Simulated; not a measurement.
# Ca2Mo2O8, a composed functional: a self-consistent calculation at fixed positions

Program: an electronic-structure code (development build), plane waves with its own PAW datasets. The cell is strained, with displaced atoms. It was generated, and needn't be a real material.

## Input

Lengths are in Å, energies in eV and positions fractional. Keys for the starting density, mixing and convergence are left out.

```yaml
crystal:
  lattice:
    - [-2.52554806, 5.26378581, 2.51163972]
    - [2.42885584, -5.25913471, 2.48929246]
    - [2.58749078, 5.28809305, -2.5007993]
  atoms:
    - { symbol: Ca, position: [0.60354149, 0.24845449, 0.8620202] }
    - { symbol: Ca, position: [0.37972836, 0.73816237, 0.13548799] }
    - { symbol: Mo, position: [0.11239959, 0.25539512, 0.39096147] }
    - { symbol: Mo, position: [0.89590447, 0.77462875, 0.63639247] }
    - { symbol: O, position: [0.17547583, 0.10332747, 0.86706229] }
    - { symbol: O, position: [0.77583678, 0.384268, 0.53637636] }
    - { symbol: O, position: [0.8410631, 0.88038046, 0.12249546] }
    - { symbol: O, position: [0.25275455, 0.61342514, 0.44299816] }
    - { symbol: O, position: [0.04104271, 0.31505366, 0.7108059] }
    - { symbol: O, position: [0.39295065, 0.16277309, 0.21582722] }
    - { symbol: O, position: [0.96549048, 0.70635073, 0.29973139] }
    - { symbol: O, position: [0.59741309, 0.8050626, 0.77128972] }
kpoints:
  mp_grid: { grid: [4, 5, 4], shift: [0.5, 0.0, 0.5] }
magnetization:
  spin_polarized: false
scf:
  occupations: { method: fermi_dirac }
  lower_state_search: "off"
hamiltonian:
  pseudopotentials: { kind: paw }
  xc:
    exchange: { pbe: { weight: 1.0, kappa: 0.922, mu: 0.2643 } }
    correlation: pbe
basis:
  ecutwfc: 420
```

## Result

- Free energy: -18208.2829 eV per cell, -1517.3569 eV per atom (its zero depends on the PAW datasets)
- Energy extrapolated to zero smearing: -18208.2829 eV per cell
- Valence electrons: 96
- k-points at the start of the run: 40
- Spin: not polarised

Electrons near each atom are the smooth valence density's integral over a sphere (radii in Å: Ca 1.40, Mo 1.40, O 0.95). The spheres may overlap, only waves up to 11 Å⁻¹ are summed, and the values aren't ionic charges.

| Atom | Electrons |
|---|---|
| Ca 1 | 8.71 |
| Ca 2 | 8.70 |
| Mo 3 | 15.79 |
| Mo 4 | 15.73 |
| O 5 | 6.27 |
| O 6 | 6.02 |
| O 7 | 6.11 |
| O 8 | 6.17 |
| O 9 | 5.87 |
| O 10 | 5.70 |
| O 11 | 5.79 |
| O 12 | 5.76 |

Long-wave Fourier components of the smooth valence density, as its integral over the cell times exp(-iG·r), in electrons:

| h k l | d, Å | Re | Im |
|---|---|---|---|
| 1 -1 1 | 5.276 | 2.37 | -0.81 |
| 0 0 1 | 4.550 | -8.82 | 0.99 |
| 1 0 0 | 4.522 | 12.5 | -1.79 |
| 0 1 -1 | 4.515 | 9.94 | 0.16 |
| 1 -1 0 | 4.509 | 7.87 | 0.26 |
| 1 0 -1 | 3.580 | -3.20 | -0.36 |
| 0 1 0 | 3.503 | 1.69 | 0.88 |
| 0 1 -2 | 2.972 | -28.1 | -1.05 |
| 2 -1 0 | 2.953 | 27.3 | 0.31 |
| 1 0 1 | 2.932 | -27.1 | 0.46 |
| 1 -2 1 | 2.906 | 25.5 | 1.30 |
| 1 -1 2 | 2.896 | -5.95 | 0.78 |
| 2 -1 1 | 2.880 | -3.72 | 0.37 |
| 1 -2 2 | 2.874 | -5.25 | 1.53 |

This state isn't known to be the ground state.
